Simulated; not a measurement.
# Au2B2La, PBE with spin-orbit coupling: a self-consistent calculation at fixed positions

Program: an electronic-structure code (development build), plane waves with its own PAW datasets. The cell is a known structure type with other elements put in, then strained and with its atoms displaced. It was generated, and needn't be a real material.

## Input

Lengths are in Å, energies in eV and positions fractional. Keys for the starting density, mixing and convergence are left out.

```yaml
crystal:
  lattice:
    - [-0.019379, 4.048302, -0.084988]
    - [4.133404, -0.019379, -0.178117]
    - [2.268483, 2.115365, -5.139147]
  atoms:
    - { symbol: Au, position: [0.746002, 0.237607, 0.505232] }
    - { symbol: Au, position: [0.243953, 0.741337, 0.49536] }
    - { symbol: B, position: [0.380975, 0.391252, 0.225718] }
    - { symbol: B, position: [0.620821, 0.6225, 0.768276] }
    - { symbol: La, position: [0.005241, 0.985245, 0.993433] }
kpoints:
  mp_grid: { grid: [5, 5, 4], shift: [0.0, 0.5, 0.5] }
magnetization:
  noncollinear: true
  spin_orbit: true
scf:
  occupations: { method: fermi_dirac }
hamiltonian:
  pseudopotentials: { kind: paw_fr }
  xc: pbe
basis:
  ecutwfc: 420
```

## Result

- Free energy: -32940.3973 eV per cell, -6588.0795 eV per atom (its zero depends on the PAW datasets)
- Energy extrapolated to zero smearing: -32940.3487 eV per cell
- Valence electrons: 55
- k-points at the start of the run: 50
- Spin: spinor wavefunctions, with every site's spin moment under 0.01 μB

Electrons near each atom are the smooth valence density's integral over a sphere (radii in Å: Au 1.40, B 1.15, La 1.40). The spheres may overlap, only waves up to 11 Å⁻¹ are summed, and the values aren't ionic charges.

| Atom | Electrons |
|---|---|
| Au 1 | 18.00 |
| Au 2 | 17.98 |
| B 3 | 2.43 |
| B 4 | 2.47 |
| La 5 | 8.23 |

Long-wave Fourier components of the smooth valence density, as its integral over the cell times exp(-iG·r), in electrons:

| h k l | d, Å | Re | Im |
|---|---|---|---|
| 0 0 1 | 4.990 | -23.5 | 0.38 |
| 0 1 1 | 3.930 | 3.50 | 0.90 |
| 1 0 1 | 3.805 | 1.77 | -0.02 |
| 0 1 0 | 3.700 | 3.08 | 0.65 |
| 1 0 0 | 3.696 | 3.01 | -0.16 |
| 1 -1 0 | 2.905 | -16.5 | 0.42 |
| 1 1 1 | 2.870 | -16.3 | -1.87 |
| 0 1 2 | 2.704 | 3.31 | 0.51 |
| 1 0 2 | 2.624 | 5.48 | 0.22 |
| 1 1 2 | 2.590 | 23.3 | 2.31 |
| 1 -1 -1 | 2.544 | 22.8 | -1.12 |
| 1 0 -1 | 2.519 | 4.27 | -0.22 |
| 0 0 2 | 2.495 | 20.2 | 0.07 |
| 0 1 -1 | 2.487 | 2.79 | 0.02 |

This state isn't known to be the ground state.
